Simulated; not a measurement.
# Cu2O2, r2SCANh: a self-consistent calculation at fixed positions

Program: an electronic-structure code (development build), plane waves with its own PAW datasets. The cell is strained, with displaced atoms. It was generated, and needn't be a real material.

## Input

Lengths are in Å, energies in eV and positions fractional. Keys for the starting density, mixing and convergence are left out.

```yaml
crystal:
  lattice:
    - [2.223944, 1.777909, 0.006926]
    - [2.297524, -1.876946, 0.027442]
    - [0.706215, 0.013583, -5.293043]
  atoms:
    - { symbol: Cu, position: [0.553991, 0.040592, 0.993296], spin: 1.0 }
    - { symbol: Cu, position: [0.903909, 0.537632, 0.477591], spin: -1.0 }
    - { symbol: O, position: [0.468845, 0.555593, 0.742171] }
    - { symbol: O, position: [0.552874, 0.413764, 0.245584] }
kpoints:
  mp_grid: { grid: [6, 6, 4], shift: [0, 0, 0] }
magnetization:
  spin_polarized: true
scf:
  occupations: { method: gaussian, width: 0.0105 }
hamiltonian:
  pseudopotentials: { kind: paw }
  xc: r2scanh
basis:
  ecutwfc: 500
```

## Result

- Free energy: -14394.5304 eV per cell, -3598.6326 eV per atom (its zero depends on the PAW datasets)
- Energy extrapolated to zero smearing: -14394.5304 eV per cell
- Valence electrons: 50
- k-points at the start of the run: 76
- Spin: collinear
- Total spin moment of the cell: about 0.0 μB

Electrons near each atom are the smooth valence density's integral over a sphere (radii in Å: Cu 1.40, O 0.95). The spheres may overlap, only waves up to 11 Å⁻¹ are summed, and the values aren't ionic charges. The spin moments are the program's own, from other spheres that don't overlap.

| Atom | Electrons | Spin moment, μB |
|---|---|---|
| Cu 1 | 18.86 | 0.63 |
| Cu 2 | 19.29 | -0.62 |
| O 3 | 5.72 | 0.02 |
| O 4 | 5.78 | -0.01 |

Long-wave Fourier components of the smooth valence density, as its integral over the cell times exp(-iG·r), in electrons:

| h k l | d, Å | Re | Im |
|---|---|---|---|
| 0 0 1 | 5.298 | 0.04 | -1.66 |
| 0 1 0 | 2.893 | -7.92 | -1.06 |
| 1 0 0 | 2.774 | -9.84 | 13.1 |
| 0 0 2 | 2.649 | 18.4 | 4.30 |
| 0 1 1 | 2.620 | 23.3 | -4.60 |
| 1 0 1 | 2.549 | -20.4 | -5.22 |
| 0 1 -1 | 2.466 | 28.1 | -8.44 |
| 1 0 -1 | 2.375 | -25.2 | -0.81 |
| 1 1 0 | 2.242 | -14.9 | 2.65 |
| 1 1 1 | 2.164 | 1.42 | 12.3 |
| 0 1 2 | 2.028 | 5.40 | -1.53 |
| 1 0 2 | 2.003 | 1.98 | 11.8 |
| 1 1 -1 | 1.978 | 0.81 | 9.28 |
| 0 1 -2 | 1.887 | 5.82 | 1.81 |

This state isn't known to be the ground state.
